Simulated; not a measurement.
# Sc5Pd4Si6, r2SCAN: a self-consistent calculation at fixed positions

Program: an electronic-structure code (development build), plane waves with its own PAW datasets. The cell is a slab in vacuum. It was generated, and needn't be a real material.

## Input

Lengths are in Å, energies in eV and positions fractional. Keys for the starting density, mixing and convergence are left out.

```yaml
crystal:
  lattice:
    - [10.113107, 0.0, 0.0]
    - [0.908579, 8.670157, 0.0]
    - [0.0, 0.0, 14.66382]
  atoms:
    - { symbol: Sc, position: [0.808577, 0.122154, 0.164145] }
    - { symbol: Sc, position: [0.248815, 0.267184, 0.008699] }
    - { symbol: Sc, position: [0.591799, 0.825998, 0.110622] }
    - { symbol: Sc, position: [0.523174, 0.400132, 0.140271] }
    - { symbol: Sc, position: [0.087116, 0.793469, 0.192899] }
    - { symbol: Pd, position: [0.319372, 0.955469, 0.109585] }
    - { symbol: Pd, position: [0.802697, 0.498514, 0.087527] }
    - { symbol: Pd, position: [0.542868, 0.119141, 0.009739] }
    - { symbol: Pd, position: [0.054064, 0.591733, 0.031845] }
    - { symbol: Si, position: [0.510932, 0.080308, 0.185918] }
    - { symbol: Si, position: [0.876893, 0.791251, 0.07273] }
    - { symbol: Si, position: [0.093935, 0.108343, 0.13716] }
    - { symbol: Si, position: [0.98491, 0.290229, 0.042639] }
    - { symbol: Si, position: [0.236044, 0.509058, 0.136226] }
    - { symbol: Si, position: [0.383918, 0.720626, 0.174453] }
kpoints:
  mp_grid: { grid: [2, 2, 1], shift: [0.0, 0.0, 0.0] }
magnetization:
  spin_polarized: false
scf:
  occupations: { method: fermi_dirac }
  lower_state_search: "off"
hamiltonian:
  pseudopotentials: { kind: paw }
  xc: r2scan
basis:
  ecutwfc: 500
```

## Result

- Free energy: -42473.0755 eV per cell, -2831.5384 eV per atom (its zero depends on the PAW datasets)
- Energy extrapolated to zero smearing: -42472.9068 eV per cell
- Valence electrons: 151
- k-points at the start of the run: 4
- Spin: not polarised

Electrons near each atom are the smooth valence density's integral over a sphere (radii in Å: Sc 1.40, Pd 1.40, Si 1.40). The spheres may overlap, only waves up to 11 Å⁻¹ are summed, and the values aren't ionic charges.

| Atom | Electrons |
|---|---|
| Sc 1 | 9.17 |
| Sc 2 | 9.32 |
| Sc 3 | 9.46 |
| Sc 4 | 9.20 |
| Sc 5 | 9.32 |
| Pd 6 | 17.37 |
| Pd 7 | 17.10 |
| Pd 8 | 17.11 |
| Pd 9 | 17.25 |
| Si 10 | 3.14 |
| Si 11 | 3.08 |
| Si 12 | 3.25 |
| Si 13 | 3.21 |
| Si 14 | 3.16 |
| Si 15 | 3.34 |

Long-wave Fourier components of the smooth valence density, as its integral over the cell times exp(-iG·r), in electrons:

| h k l | d, Å | Re | Im |
|---|---|---|---|
| 0 0 1 | 14.664 | 114 | -75.1 |
| 1 0 0 | 10.058 | -5.10 | -4.19 |
| 0 1 0 | 8.670 | 4.50 | -2.13 |
| 1 0 1 | 8.294 | -3.95 | -0.26 |
| 1 0 -1 | 8.294 | -4.00 | -5.61 |
| 0 1 1 | 7.463 | 6.86 | -12.5 |
| 0 1 -1 | 7.463 | -8.95 | 0.11 |
| 0 0 2 | 7.332 | 40.1 | -91.1 |
| 1 1 0 | 6.934 | -21.7 | 5.67 |
| 1 1 1 | 6.269 | -33.7 | -1.93 |
| 1 1 -1 | 6.269 | -24.0 | 11.3 |
| 1 -1 0 | 6.253 | -35.7 | -29.4 |
| 1 0 2 | 5.925 | 2.44 | 2.08 |
| 1 0 -2 | 5.925 | -3.45 | -6.65 |

This state isn't known to be the ground state.
